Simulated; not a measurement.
# BCl3, r2SCAN: a self-consistent calculation at fixed positions

Program: an electronic-structure code (development build), plane waves with its own PAW datasets. The system is an isolated atom, molecule or cluster in a periodic box.

## Input

Lengths are in Å, energies in eV and positions fractional. Keys for the starting density, mixing and convergence are left out.

```yaml
crystal:
  lattice:
    - [9.946185, 0.0, 0.0]
    - [0.0, 10.215738, 0.0]
    - [0.0, 0.0, 10.497948]
  atoms:
    - { symbol: B, position: [0.46330642, 0.477949579, 0.531314275] }
    - { symbol: Cl, position: [0.607471466, 0.382171258, 0.579194794] }
    - { symbol: Cl, position: [0.393193709, 0.617828742, 0.628102427] }
    - { symbol: Cl, position: [0.392528534, 0.439933682, 0.371897573] }
kpoints:
  mp_grid: { grid: [1, 1, 1], shift: [0.0, 0.0, 0.0] }
magnetization:
  spin_polarized: false
scf:
  occupations: { method: fermi_dirac, width: 0.0994 }
  lower_state_search: "off"
hamiltonian:
  pseudopotentials: { kind: paw }
  xc: r2scan
basis:
  ecutwfc: 500
```

## Result

- Free energy: -3410.9476 eV per cell, -852.7369 eV per atom (its zero depends on the PAW datasets)
- Energy extrapolated to zero smearing: -3410.9476 eV per cell
- Valence electrons: 24
- k-points at the start of the run: 1
- Spin: not polarised

Electrons near each atom are the smooth valence density's integral over a sphere (radii in Å: B 1.15, Cl 1.28). The spheres may overlap, only waves up to 11 Å⁻¹ are summed, and the values aren't ionic charges.

| Atom | Electrons |
|---|---|
| B 1 | 2.93 |
| Cl 2 | 6.29 |
| Cl 3 | 6.23 |
| Cl 4 | 6.25 |

Long-wave Fourier components of the smooth valence density, as its integral over the cell times exp(-iG·r), in electrons:

| h k l | d, Å | Re | Im |
|---|---|---|---|
| 0 0 1 | 10.498 | -17.6 | 3.65 |
| 0 1 0 | 10.216 | -18.5 | -2.77 |
| 1 0 0 | 9.946 | -18.0 | -4.70 |
| 0 1 1 | 7.321 | 11.0 | 0.86 |
| 0 1 -1 | 7.321 | 16.3 | 4.51 |
| 1 0 1 | 7.220 | 11.5 | -0.24 |
| 1 0 -1 | 7.220 | 15.1 | 5.33 |
| 1 1 0 | 7.126 | 17.7 | 6.23 |
| 1 -1 0 | 7.126 | 10.3 | 2.03 |
| 1 1 1 | 5.896 | -9.57 | 0.87 |
| 1 1 -1 | 5.896 | -16.8 | -9.66 |
| 1 -1 1 | 5.896 | -7.68 | -2.75 |
| 1 -1 -1 | 5.896 | -7.23 | 2.09 |
| 0 0 2 | 5.249 | 4.53 | -5.35 |

This state isn't known to be the ground state.
